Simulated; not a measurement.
# Cd2Ba2S4, r2SCAN with spin-orbit coupling: a self-consistent calculation at fixed positions

Program: an electronic-structure code (development build), plane waves with its own PAW datasets. The cell is a known structure type with other elements put in, then strained and with its atoms displaced. It was generated, and needn't be a real material.

## Input

Lengths are in Å, energies in eV and positions fractional. Keys for the starting density, mixing and convergence are left out.

```yaml
crystal:
  lattice:
    - [3.686649, 5.947441, 0.011]
    - [3.615843, -5.903178, -0.113038]
    - [2.26629, -0.041069, -5.331927]
  atoms:
    - { symbol: Cd, position: [0.986527, 0.98893, 0.738538] }
    - { symbol: Cd, position: [0.002709, 0.009236, 0.235167] }
    - { symbol: Ba, position: [0.358919, 0.6376, 0.737872] }
    - { symbol: Ba, position: [0.616125, 0.343125, 0.241841] }
    - { symbol: S, position: [0.314869, 0.078838, 0.85367] }
    - { symbol: S, position: [0.893143, 0.710528, 0.626329] }
    - { symbol: S, position: [0.675072, 0.938551, 0.149472] }
    - { symbol: S, position: [0.086132, 0.2786, 0.368153] }
kpoints:
  mp_grid: { grid: [3, 3, 4], shift: [0.0, 0.0, 0.5] }
magnetization:
  noncollinear: true
  spin_orbit: true
scf:
  occupations: { method: cold, width: 0.0462 }
hamiltonian:
  pseudopotentials: { kind: paw_fr }
  xc: r2scan
basis:
  ecutwfc: 500
```

## Result

- Free energy: -32051.7179 eV per cell, -4006.4647 eV per atom (its zero depends on the PAW datasets)
- Energy extrapolated to zero smearing: -32051.7179 eV per cell
- Valence electrons: 84
- k-points at the start of the run: 18
- Spin: spinor wavefunctions, with every site's spin moment under 0.01 μB

Electrons near each atom are the smooth valence density's integral over a sphere (radii in Å: Cd 1.40, Ba 1.40, S 1.32). The spheres may overlap, only waves up to 11 Å⁻¹ are summed, and the values aren't ionic charges.

| Atom | Electrons |
|---|---|
| Cd 1 | 19.43 |
| Cd 2 | 19.43 |
| Ba 3 | 7.27 |
| Ba 4 | 7.28 |
| S 5 | 5.40 |
| S 6 | 5.77 |
| S 7 | 5.43 |
| S 8 | 5.79 |

Long-wave Fourier components of the smooth valence density, as the integral over the cell of the density times exp(-iG·r), in electrons:

| h k l | d, Å | Re | Im |
|---|---|---|---|
| 1 -1 0 | 5.924 | 37.0 | 1.08 |
| 1 0 0 | 5.867 | 29.5 | 0.84 |
| 0 1 0 | 5.771 | 33.7 | -0.89 |
| 0 0 1 | 5.299 | -0.68 | -0.17 |
| 0 1 1 | 4.872 | -8.40 | -2.17 |
| 1 0 1 | 4.851 | 2.81 | 0.48 |
| 1 -1 -1 | 3.991 | -3.84 | -1.19 |
| 1 -1 1 | 3.909 | 0.41 | -0.09 |
| 1 1 1 | 3.545 | -1.66 | -0.20 |
| 2 -1 0 | 3.429 | 35.5 | 2.26 |
| 1 0 -1 | 3.394 | -11.5 | -0.50 |
| 1 -2 0 | 3.371 | 32.4 | 0.76 |
| 0 1 -1 | 3.349 | 15.6 | -0.13 |
| 1 1 0 | 3.340 | 26.9 | 1.92 |

This state isn't known to be the ground state.
